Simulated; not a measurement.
# CuZr2Sb3, LDA: a self-consistent calculation at fixed positions

Program: an electronic-structure code (development build), plane waves with its own PAW datasets. The cell is strained, with displaced atoms. It was generated, and needn't be a real material.

## Input

Lengths are in Å, energies in eV and positions fractional. Keys for the starting density, mixing and convergence are left out.

```yaml
crystal:
  lattice:
    - [3.989341, -0.004589, 0.004029]
    - [-0.004589, 3.99992, 0.002513]
    - [0.008892, 0.005546, 8.812082]
  atoms:
    - { symbol: Cu, position: [0.014836, 0.999577, 0.000909] }
    - { symbol: Zr, position: [0.971681, 0.471073, 0.744364] }
    - { symbol: Zr, position: [0.512803, 0.005082, 0.264315] }
    - { symbol: Sb, position: [0.545583, 0.506466, 0.993835] }
    - { symbol: Sb, position: [0.97499, 0.464243, 0.390053] }
    - { symbol: Sb, position: [0.461659, 0.984061, 0.629733] }
kpoints:
  mp_grid: { grid: [5, 5, 2], shift: [0.0, 0.0, 0.5] }
magnetization:
  spin_polarized: false
scf:
  occupations: { method: fermi_dirac, width: 0.1152 }
  lower_state_search: "off"
hamiltonian:
  pseudopotentials: { kind: paw }
  xc: lda
basis:
  ecutwfc: 420
```

## Result

- Free energy: -33720.5592 eV per cell, -5620.0932 eV per atom (its zero depends on the PAW datasets)
- Energy extrapolated to zero smearing: -33720.4837 eV per cell
- Valence electrons: 88
- k-points at the start of the run: 25
- Spin: not polarised

Electrons near each atom are the smooth valence density's integral over a sphere (radii in Å: Cu 1.40, Zr 1.40, Sb 1.40). The spheres may overlap, only waves up to 11 Å⁻¹ are summed, and the values aren't ionic charges.

| Atom | Electrons |
|---|---|
| Cu 1 | 18.40 |
| Zr 2 | 10.00 |
| Zr 3 | 9.91 |
| Sb 4 | 13.21 |
| Sb 5 | 13.19 |
| Sb 6 | 13.21 |

Long-wave Fourier components of the smooth valence density, as its integral over the cell times exp(-iG·r), in electrons:

| h k l | d, Å | Re | Im |
|---|---|---|---|
| 0 0 1 | 8.812 | 10.6 | 1.74 |
| 0 0 2 | 4.406 | 13.0 | 1.42 |
| 0 1 0 | 4.000 | 5.61 | -2.53 |
| 1 0 0 | 3.989 | 5.80 | 2.69 |
| 0 1 1 | 3.644 | 4.61 | 0.77 |
| 0 1 -1 | 3.640 | 6.94 | 2.40 |
| 1 0 1 | 3.637 | 7.21 | 1.72 |
| 1 0 -1 | 3.631 | 3.25 | 1.86 |
| 0 1 2 | 2.963 | 6.37 | -15.3 |
| 1 0 2 | 2.960 | 4.40 | 14.8 |
| 0 1 -2 | 2.960 | 0.84 | 17.8 |
| 1 0 -2 | 2.954 | 11.9 | -14.7 |
| 0 0 3 | 2.937 | 36.2 | -1.48 |
| 1 -1 0 | 2.828 | -5.36 | -3.75 |

This state isn't known to be the ground state.
